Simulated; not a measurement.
# S4Na4K4, PBE: a self-consistent calculation at fixed positions

Program: an electronic-structure code (development build), plane waves with its own PAW datasets. The cell is a known structure type with other elements put in, at an estimated volume. It was generated, and needn't be a real material.

## Input

Lengths are in Å, energies in eV and positions fractional. Keys for the starting density, mixing and convergence are left out.

```yaml
crystal:
  lattice:
    - [7.90221, 0.0, 0.0]
    - [0.0, 4.72094, 0.0]
    - [0.0, 0.0, 8.478484]
  atoms:
    - { symbol: S, position: [0.2214, 0.25, 0.3956] }
    - { symbol: S, position: [0.2786, 0.75, 0.8956] }
    - { symbol: S, position: [0.7214, 0.25, 0.1044] }
    - { symbol: S, position: [0.7786, 0.75, 0.6044] }
    - { symbol: Na, position: [0.353, 0.25, 0.0757] }
    - { symbol: Na, position: [0.147, 0.75, 0.5757] }
    - { symbol: Na, position: [0.853, 0.25, 0.4243] }
    - { symbol: Na, position: [0.647, 0.75, 0.9243] }
    - { symbol: K, position: [0.4867, 0.25, 0.6847] }
    - { symbol: K, position: [0.0133, 0.75, 0.1847] }
    - { symbol: K, position: [0.9867, 0.25, 0.8153] }
    - { symbol: K, position: [0.5133, 0.75, 0.3153] }
kpoints:
  mp_grid: { grid: [3, 4, 2], shift: [0.5, 0.5, 0.5] }
magnetization:
  spin_polarized: false
scf:
  occupations: { method: gaussian, width: 0.0224 }
  lower_state_search: "off"
hamiltonian:
  pseudopotentials: { kind: paw }
  xc: pbe
basis:
  ecutwfc: 420
```

## Result

- Free energy: -15718.1216 eV per cell, -1309.8435 eV per atom (its zero depends on the PAW datasets)
- Energy extrapolated to zero smearing: -15718.1216 eV per cell
- Valence electrons: 96
- k-points at the start of the run: 4
- Spin: not polarised

Electrons near each atom are the smooth valence density's integral over a sphere (radii in Å: S 1.32, Na 1.40, K 1.40). The spheres may overlap, only waves up to 11 Å⁻¹ are summed, and the values aren't ionic charges.

| Atom | Electrons |
|---|---|
| S 1 | 5.26 |
| S 2 | 5.26 |
| S 3 | 5.26 |
| S 4 | 5.26 |
| Na 5 | 8.28 |
| Na 6 | 8.28 |
| Na 7 | 8.28 |
| Na 8 | 8.28 |
| K 9 | 7.84 |
| K 10 | 7.84 |
| K 11 | 7.84 |
| K 12 | 7.84 |

Long-wave Fourier components of the smooth valence density, as its integral over the cell times exp(-iG·r), in electrons:

| h k l | d, Å | Re | Im |
|---|---|---|---|
| 1 0 1 | 5.781 | -8.43 | 0.00 |
| 1 0 -1 | 5.781 | -8.43 | 0.00 |
| 0 0 2 | 4.239 | 4.11 | 0.00 |
| 0 1 1 | 4.125 | -0.46 | 0.00 |
| 0 1 -1 | 4.125 | 0.46 | 0.00 |
| 2 0 0 | 3.951 | 1.51 | 0.00 |
| 1 0 2 | 3.736 | -5.87 | 0.00 |
| 1 0 -2 | 3.736 | 5.87 | 0.00 |
| 1 1 1 | 3.656 | -8.11 | 0.00 |
| 1 1 -1 | 3.656 | -8.11 | 0.00 |
| 1 -1 1 | 3.656 | 8.11 | 0.00 |
| 1 -1 -1 | 3.656 | 8.11 | 0.00 |
| 2 0 1 | 3.581 | 5.90 | 0.00 |
| 2 0 -1 | 3.581 | -5.90 | 0.00 |

This state isn't known to be the ground state.
